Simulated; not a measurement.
# CaO, RPBE: a self-consistent calculation at fixed positions

Program: an electronic-structure code (development build), plane waves with its own PAW datasets. The cell matches entry 9008605 of the Crystallography Open Database, at 1.010 times its volume per atom.

## Input

Lengths are in Å, energies in eV and positions fractional. Keys for the starting density, mixing and convergence are left out.

```yaml
crystal:
  lattice:
    - [0.0, 2.41324631, 2.41324631]
    - [2.41324631, 0.0, 2.41324631]
    - [2.41324631, 2.41324631, 0.0]
  atoms:
    - { symbol: Ca, position: [0.0, 0.0, 0.0] }
    - { symbol: O, position: [0.5, 0.5, 0.5] }
kpoints:
  mp_grid: { grid: [6, 6, 6], shift: [0.0, 0.0, 0.0] }
magnetization:
  spin_polarized: false
scf:
  occupations: { method: cold, width: 0.0206 }
hamiltonian:
  pseudopotentials: { kind: paw }
  xc: rpbe
basis:
  ecutwfc: 420
```

## Result

- Free energy: -2393.6643 eV per cell, -1196.8321 eV per atom (its zero depends on the PAW datasets)
- Energy extrapolated to zero smearing: -2393.6643 eV per cell
- Valence electrons: 16
- k-points at the start of the run: 16
- Spin: not polarised

Electrons near each atom are the smooth valence density's integral over a sphere (radii in Å: Ca 1.40, O 0.95). The spheres may overlap, only waves up to 11 Å⁻¹ are summed, and the values aren't ionic charges.

| Atom | Electrons |
|---|---|
| Ca 1 | 8.64 |
| O 2 | 5.68 |

Long-wave Fourier components of the smooth valence density, as its integral over the cell times exp(-iG·r), in electrons:

| h k l | d, Å | Re | Im |
|---|---|---|---|
| 0 1 0 | 2.787 | 0.96 | 0.00 |
| 1 0 0 | 2.787 | 0.96 | 0.00 |
| 1 1 1 | 2.787 | 0.96 | 0.00 |
| 0 0 1 | 2.787 | 0.96 | 0.00 |
| 0 1 1 | 2.413 | 8.47 | 0.00 |
| 1 0 1 | 2.413 | 8.47 | 0.00 |
| 1 1 0 | 2.413 | 8.47 | 0.00 |
| 1 -1 0 | 1.706 | 4.98 | 0.00 |
| 1 2 1 | 1.706 | 4.98 | 0.00 |
| 2 1 1 | 1.706 | 4.98 | 0.00 |
| 0 1 -1 | 1.706 | 4.98 | 0.00 |
| 1 0 -1 | 1.706 | 4.98 | 0.00 |
| 1 1 2 | 1.706 | 4.98 | 0.00 |
| 0 2 1 | 1.455 | 0.23 | 0.00 |

This state isn't known to be the ground state.
